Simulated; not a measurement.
# Hg2Cl9PdRb2, r2SCAN: a self-consistent calculation at fixed positions

Program: an electronic-structure code (development build), plane waves with its own PAW datasets. The cell is a crystal's, with a point defect. It was generated, and needn't be a real material.

## Input

Lengths are in Å, energies in eV and positions fractional. Keys for the starting density, mixing and convergence are left out.

```yaml
crystal:
  lattice:
    - [5.970293, 3.553859, -0.003293]
    - [5.945383, -3.512038, -0.003734]
    - [3.499777, 0.011665, -9.587607]
  atoms:
    - { symbol: Hg, position: [0.121671, 0.137911, 0.602955] }
    - { symbol: Hg, position: [0.859726, 0.858155, 0.41321] }
    - { symbol: Cl, position: [0.93381, 0.927945, 0.683029] }
    - { symbol: Cl, position: [0.085169, 0.077505, 0.319625] }
    - { symbol: Cl, position: [0.897817, 0.369224, 0.858996] }
    - { symbol: Cl, position: [0.619807, 0.09799, 0.125119] }
    - { symbol: Cl, position: [0.089335, 0.619438, 0.137784] }
    - { symbol: Cl, position: [0.375237, 0.900124, 0.858935] }
    - { symbol: Pd, position: [0.983945, 0.011634, 0.008502] }
    - { symbol: Rb, position: [0.382301, 0.382597, 0.849282] }
    - { symbol: Rb, position: [0.643886, 0.616219, 0.167994] }
    - { symbol: Cl, position: [0.346048, 0.337561, 0.507467] }
    - { symbol: Cl, position: [0.654409, 0.659302, 0.502948] }
    - { symbol: Cl, position: [0.47672, 0.164893, 0.343289] }
kpoints:
  mp_grid: { grid: [3, 3, 2], shift: [0.0, 0.5, 0.5] }
magnetization:
  spin_polarized: false
scf:
  occupations: { method: cold, width: 0.2008 }
  lower_state_search: "off"
hamiltonian:
  pseudopotentials: { kind: paw }
  xc: r2scan
basis:
  ecutwfc: 500
```

## Result

- Free energy: -50961.2702 eV per cell, -3640.0907 eV per atom (its zero depends on the PAW datasets)
- Energy extrapolated to zero smearing: -50961.2518 eV per cell
- Valence electrons: 139
- k-points at the start of the run: 9
- Spin: not polarised

Electrons near each atom are the smooth valence density's integral over a sphere (radii in Å: Hg 1.40, Cl 1.28, Pd 1.40, Rb 1.40). The spheres may overlap, only waves up to 11 Å⁻¹ are summed, and the values aren't ionic charges.

| Atom | Electrons |
|---|---|
| Hg 1 | 18.58 |
| Hg 2 | 18.55 |
| Cl 3 | 6.27 |
| Cl 4 | 6.16 |
| Cl 5 | 6.22 |
| Cl 6 | 6.32 |
| Cl 7 | 6.21 |
| Cl 8 | 6.18 |
| Pd 9 | 17.19 |
| Rb 10 | 7.44 |
| Rb 11 | 7.45 |
| Cl 12 | 6.36 |
| Cl 13 | 6.27 |
| Cl 14 | 6.42 |

Long-wave Fourier components of the smooth valence density, as its integral over the cell times exp(-iG·r), in electrons:

| h k l | d, Å | Re | Im |
|---|---|---|---|
| 0 0 1 | 9.585 | -10.1 | -4.18 |
| 1 0 0 | 5.992 | 29.3 | 2.58 |
| 0 1 0 | 5.957 | 36.1 | -6.21 |
| 1 1 1 | 5.772 | 40.6 | 4.17 |
| 1 1 0 | 5.595 | 5.81 | 3.47 |
| 1 0 1 | 5.561 | 15.2 | 5.51 |
| 0 1 1 | 5.533 | 8.32 | -1.44 |
| 0 0 2 | 4.793 | 20.0 | 2.05 |
| 1 0 -1 | 4.707 | -19.3 | -3.83 |
| 0 1 -1 | 4.689 | -20.2 | 1.10 |
| 1 1 2 | 4.478 | -10.0 | -0.41 |
| 1 1 -1 | 4.240 | 0.59 | -5.78 |
| 1 0 2 | 4.132 | 6.66 | -4.63 |
| 0 1 2 | 4.120 | 6.54 | 1.87 |

This state isn't known to be the ground state.
